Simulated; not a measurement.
# Ba2Mn2P2Cl2, PBE: a self-consistent calculation at fixed positions

Program: an electronic-structure code (development build), plane waves with its own PAW datasets. The cell is a known structure type with other elements put in, then strained and with its atoms displaced. It was generated, and needn't be a real material.

## Input

Lengths are in Å, energies in eV and positions fractional. Keys for the starting density, mixing and convergence are left out.

```yaml
crystal:
  lattice:
    - [4.400836, -0.013996, 0.030325]
    - [-0.013996, 4.403184, -0.014376]
    - [0.068961, -0.032692, 9.848015]
  atoms:
    - { symbol: Ba, position: [0.220501, 0.241263, 0.338344] }
    - { symbol: Ba, position: [0.780271, 0.739853, 0.659245] }
    - { symbol: Mn, position: [0.235324, 0.792871, 0.99825] }
    - { symbol: Mn, position: [0.753694, 0.251858, 0.979414] }
    - { symbol: P, position: [0.749071, 0.717105, 0.142236] }
    - { symbol: P, position: [0.214205, 0.245784, 0.84686] }
    - { symbol: Cl, position: [0.313393, 0.802283, 0.474255] }
    - { symbol: Cl, position: [0.779235, 0.213048, 0.496648] }
kpoints:
  mp_grid: { grid: [4, 4, 2], shift: [0.0, 0.5, 0.5] }
magnetization:
  spin_polarized: false
scf:
  occupations: { method: fermi_dirac }
  lower_state_search: "off"
hamiltonian:
  pseudopotentials: { kind: paw }
  xc: pbe
basis:
  ecutwfc: 420
```

## Result

- Free energy: -23370.2805 eV per cell, -2921.2851 eV per atom (its zero depends on the PAW datasets)
- Energy extrapolated to zero smearing: -23370.1052 eV per cell
- Valence electrons: 74
- k-points at the start of the run: 16
- Spin: not polarised

Electrons near each atom are the smooth valence density's integral over a sphere (radii in Å: Ba 1.40, Mn 1.40, P 1.39, Cl 1.28). The spheres may overlap, only waves up to 11 Å⁻¹ are summed, and the values aren't ionic charges.

| Atom | Electrons |
|---|---|
| Ba 1 | 7.65 |
| Ba 2 | 7.47 |
| Mn 3 | 14.08 |
| Mn 4 | 14.12 |
| P 5 | 4.27 |
| P 6 | 4.38 |
| Cl 7 | 6.52 |
| Cl 8 | 6.52 |

Long-wave Fourier components of the smooth valence density, as its integral over the cell times exp(-iG·r), in electrons:

| h k l | d, Å | Re | Im |
|---|---|---|---|
| 0 0 1 | 9.847 | 11.8 | 0.92 |
| 0 0 2 | 4.924 | 28.4 | 5.37 |
| 0 1 0 | 4.403 | 5.39 | -0.70 |
| 1 0 0 | 4.401 | 3.30 | 0.39 |
| 1 0 1 | 4.038 | -4.60 | 0.66 |
| 0 1 -1 | 4.029 | 2.37 | 0.18 |
| 0 1 1 | 4.010 | -2.08 | -0.33 |
| 1 0 -1 | 3.997 | 7.86 | -1.14 |
| 1 0 2 | 3.304 | 9.46 | 0.58 |
| 0 1 -2 | 3.293 | -7.75 | -1.30 |
| 0 0 3 | 3.282 | 17.4 | 2.15 |
| 0 1 2 | 3.272 | 17.7 | 1.46 |
| 1 0 -2 | 3.259 | -9.70 | 0.44 |
| 1 -1 0 | 3.122 | -16.6 | -2.32 |

This state isn't known to be the ground state.
